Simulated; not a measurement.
# In2B, a composed functional: a self-consistent calculation at fixed positions

Program: an electronic-structure code (development build), plane waves with its own PAW datasets. The cell is a known structure type with other elements put in, then strained and with its atoms displaced. It was generated, and needn't be a real material.

## Input

Lengths are in Å, energies in eV and positions fractional. Keys for the starting density, mixing and convergence are left out.

```yaml
crystal:
  lattice:
    - [2.689606, 1.808002, -0.039098]
    - [2.737351, -1.878983, 0.029456]
    - [0.529746, 0.094645, -5.467389]
  atoms:
    - { symbol: In, position: [0.999468, 0.045023, 0.003156] }
    - { symbol: In, position: [0.447422, 0.485664, 0.507301] }
    - { symbol: B, position: [0.823046, 0.770002, 0.70306] }
kpoints:
  mp_grid: { grid: [6, 6, 4], shift: [0.5, 0.5, 0.5] }
magnetization:
  spin_polarized: false
scf:
  occupations: { method: cold, width: 0.0283 }
  lower_state_search: "off"
hamiltonian:
  pseudopotentials: { kind: paw }
  xc: { exchange: rpbe, correlation: lyp }
basis:
  ecutwfc: 420
```

## Result

- Free energy: -11358.9052 eV per cell, -3786.3017 eV per atom (its zero depends on the PAW datasets)
- Energy extrapolated to zero smearing: -11358.9052 eV per cell
- Valence electrons: 29
- k-points at the start of the run: 72
- Spin: not polarised

Electrons near each atom are the smooth valence density's integral over a sphere (radii in Å: In 1.40, B 1.15). The spheres may overlap, only waves up to 11 Å⁻¹ are summed, and the values aren't ionic charges.

| Atom | Electrons |
|---|---|
| In 1 | 11.58 |
| In 2 | 11.77 |
| B 3 | 2.93 |

Long-wave Fourier components of the smooth valence density, as its integral over the cell times exp(-iG·r), in electrons:

| h k l | d, Å | Re | Im |
|---|---|---|---|
| 0 0 1 | 5.464 | -0.71 | 2.59 |
| 0 1 0 | 3.086 | -0.08 | -1.36 |
| 1 0 0 | 3.002 | 1.10 | -1.10 |
| 0 0 2 | 2.732 | 12.8 | -1.64 |
| 1 0 1 | 2.731 | 12.3 | 2.04 |
| 0 1 1 | 2.717 | 12.2 | -1.97 |
| 1 1 0 | 2.700 | 11.8 | 1.59 |
| 0 1 -1 | 2.658 | 14.3 | -1.33 |
| 1 0 -1 | 2.541 | 13.2 | 1.78 |
| 1 1 1 | 2.521 | -0.16 | -5.24 |
| 1 1 -1 | 2.330 | 1.12 | -3.56 |
| 1 0 2 | 2.112 | 0.19 | -1.94 |
| 0 1 2 | 2.072 | -0.06 | -1.95 |
| 1 1 2 | 2.023 | 9.50 | 0.05 |

This state isn't known to be the ground state.
